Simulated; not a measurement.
# Sr4Ag4As4, a composed functional: a self-consistent calculation at fixed positions

Program: an electronic-structure code (development build), plane waves with its own PAW datasets. The cell is a slab in vacuum. It was generated, and needn't be a real material.

## Input

Lengths are in Å, energies in eV and positions fractional. Keys for the starting density, mixing and convergence are left out.

```yaml
crystal:
  lattice:
    - [8.517054, 0.0, 0.0]
    - [0.015919, 4.623304, 0.0]
    - [0.0, 0.0, 20.996154]
  atoms:
    - { symbol: Sr, position: [0.003485, 0.753533, 0.096481] }
    - { symbol: Sr, position: [0.010496, 0.276231, 0.293144] }
    - { symbol: Sr, position: [0.521785, 0.803219, 0.109244] }
    - { symbol: Sr, position: [0.498356, 0.255103, 0.286246] }
    - { symbol: Ag, position: [0.789272, 0.234907, 0.03442] }
    - { symbol: Ag, position: [0.752777, 0.772832, 0.224235] }
    - { symbol: Ag, position: [0.262849, 0.291822, 0.171441] }
    - { symbol: Ag, position: [0.232196, 0.759085, 0.354667] }
    - { symbol: As, position: [0.249805, 0.248539, 0.027684] }
    - { symbol: As, position: [0.244864, 0.745609, 0.220618] }
    - { symbol: As, position: [0.740055, 0.230157, 0.157555] }
    - { symbol: As, position: [0.718445, 0.769699, 0.352759] }
kpoints:
  mp_grid: { grid: [2, 4, 1], shift: [0.5, 0.5, 0.0] }
magnetization:
  spin_polarized: false
scf:
  occupations: { method: fermi_dirac, width: 0.0324 }
  lower_state_search: "off"
hamiltonian:
  pseudopotentials: { kind: paw }
  xc: { exchange: rpbe, correlation: pbe }
basis:
  ecutwfc: 420
```

## Result

- Free energy: -64049.3650 eV per cell, -5337.4471 eV per atom (its zero depends on the PAW datasets)
- Energy extrapolated to zero smearing: -64049.3439 eV per cell
- Valence electrons: 176
- k-points at the start of the run: 4
- Spin: not polarised

Electrons near each atom are the smooth valence density's integral over a sphere (radii in Å: Sr 1.40, Ag 1.40, As 1.40). The spheres may overlap, only waves up to 11 Å⁻¹ are summed, and the values aren't ionic charges.

| Atom | Electrons |
|---|---|
| Sr 1 | 7.98 |
| Sr 2 | 7.97 |
| Sr 3 | 8.02 |
| Sr 4 | 7.99 |
| Ag 5 | 17.96 |
| Ag 6 | 18.11 |
| Ag 7 | 18.17 |
| Ag 8 | 17.93 |
| As 9 | 13.68 |
| As 10 | 14.13 |
| As 11 | 14.09 |
| As 12 | 13.79 |

Long-wave Fourier components of the smooth valence density, as its integral over the cell times exp(-iG·r), in electrons:

| h k l | d, Å | Re | Im |
|---|---|---|---|
| 0 0 1 | 20.996 | 46.2 | -126 |
| 0 0 2 | 10.498 | -36.1 | -29.4 |
| 1 0 0 | 8.517 | 2.05 | -0.34 |
| 1 0 1 | 7.892 | 2.14 | 7.25 |
| 1 0 -1 | 7.892 | 5.53 | 4.04 |
| 0 0 3 | 6.999 | 13.7 | -5.99 |
| 1 0 2 | 6.614 | 12.0 | 3.98 |
| 1 0 -2 | 6.614 | 0.29 | 3.90 |
| 1 0 3 | 5.407 | 9.43 | -2.94 |
| 1 0 -3 | 5.407 | 3.81 | 3.10 |
| 0 0 4 | 5.249 | -1.76 | -12.4 |
| 0 1 0 | 4.623 | 4.51 | 0.21 |
| 0 1 1 | 4.515 | 17.1 | -42.2 |
| 0 1 -1 | 4.515 | -14.2 | -38.1 |

This state isn't known to be the ground state.
